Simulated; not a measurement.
# Si8Ba4Al8C, r2SCAN: a self-consistent calculation at fixed positions

Program: an electronic-structure code (development build), plane waves with its own PAW datasets. The cell is a crystal's, with a point defect. It was generated, and needn't be a real material.

## Input

Lengths are in Å, energies in eV and positions fractional. Keys for the starting density, mixing and convergence are left out.

```yaml
crystal:
  lattice:
    - [0.20263, 8.548214, 0.164579]
    - [8.361988, 0.20263, 0.006384]
    - [2.136024, 2.055447, -6.759726]
  atoms:
    - { symbol: Si, position: [0.186748, 0.167325, 0.283996] }
    - { symbol: Si, position: [0.165226, 0.698137, 0.259931] }
    - { symbol: Si, position: [0.672156, 0.158836, 0.301995] }
    - { symbol: Si, position: [0.676995, 0.685065, 0.277611] }
    - { symbol: Si, position: [0.325862, 0.321645, 0.707713] }
    - { symbol: Si, position: [0.290391, 0.815423, 0.72663] }
    - { symbol: Si, position: [0.795271, 0.329212, 0.75885] }
    - { symbol: Si, position: [0.79946, 0.781087, 0.760624] }
    - { symbol: Ba, position: [0.99867, 0.006295, 0.025161] }
    - { symbol: Ba, position: [0.01311, 0.481566, 0.023363] }
    - { symbol: Ba, position: [0.509966, 0.013216, 0.013342] }
    - { symbol: Ba, position: [0.513376, 0.531189, 0.99383] }
    - { symbol: Al, position: [0.38596, 0.100939, 0.513483] }
    - { symbol: Al, position: [0.369745, 0.606275, 0.491136] }
    - { symbol: Al, position: [0.867202, 0.138846, 0.539371] }
    - { symbol: Al, position: [0.890486, 0.644059, 0.462524] }
    - { symbol: Al, position: [0.101872, 0.372182, 0.552361] }
    - { symbol: Al, position: [0.111509, 0.8744, 0.475528] }
    - { symbol: Al, position: [0.624244, 0.362315, 0.511279] }
    - { symbol: Al, position: [0.625708, 0.876126, 0.518922] }
    - { symbol: C, position: [0.346476, 0.377791, 0.420288] }
kpoints:
  mp_grid: { grid: [3, 3, 3], shift: [0.5, 0.5, 0.0] }
magnetization:
  spin_polarized: false
scf:
  occupations: { method: gaussian, width: 0.0103 }
  lower_state_search: "off"
hamiltonian:
  pseudopotentials: { kind: paw }
  xc: r2scan
basis:
  ecutwfc: 500
```

## Result

- Free energy: -33546.3858 eV per cell, -1597.4469 eV per atom (its zero depends on the PAW datasets)
- Energy extrapolated to zero smearing: -33546.3854 eV per cell
- Valence electrons: 100
- k-points at the start of the run: 14
- Spin: not polarised

Electrons near each atom are the smooth valence density's integral over a sphere (radii in Å: Si 1.40, Ba 1.40, Al 1.40, C 1.06). The spheres may overlap, only waves up to 11 Å⁻¹ are summed, and the values aren't ionic charges.

| Atom | Electrons |
|---|---|
| Si 1 | 3.22 |
| Si 2 | 3.37 |
| Si 3 | 3.39 |
| Si 4 | 3.28 |
| Si 5 | 3.65 |
| Si 6 | 3.23 |
| Si 7 | 3.26 |
| Si 8 | 3.19 |
| Ba 9 | 7.36 |
| Ba 10 | 7.35 |
| Ba 11 | 7.35 |
| Ba 12 | 7.38 |
| Al 13 | 2.22 |
| Al 14 | 2.15 |
| Al 15 | 1.96 |
| Al 16 | 2.13 |
| Al 17 | 2.22 |
| Al 18 | 2.14 |
| Al 19 | 2.07 |
| Al 20 | 2.10 |
| C 21 | 3.72 |

Long-wave Fourier components of the smooth valence density, as its integral over the cell times exp(-iG·r), in electrons:

| h k l | d, Å | Re | Im |
|---|---|---|---|
| 1 0 0 | 8.236 | -2.24 | -1.90 |
| 0 1 0 | 7.987 | -2.23 | -1.99 |
| 0 0 1 | 6.799 | 7.09 | -3.50 |
| 0 1 1 | 6.143 | 1.81 | 1.63 |
| 1 0 1 | 6.098 | 0.41 | 2.39 |
| 1 -1 0 | 5.833 | 3.02 | 1.01 |
| 1 1 0 | 5.639 | -0.92 | 2.69 |
| 1 1 1 | 5.523 | 2.74 | -4.21 |
| 1 0 -1 | 4.669 | 3.98 | 4.23 |
| 0 1 -1 | 4.558 | 1.56 | 3.41 |
| 1 -1 -1 | 4.486 | -2.29 | 2.71 |
| 1 -1 1 | 4.370 | -2.34 | 0.28 |
| 2 0 0 | 4.118 | 9.19 | -1.25 |
| 2 0 1 | 4.028 | 12.1 | -6.93 |

This state isn't known to be the ground state.
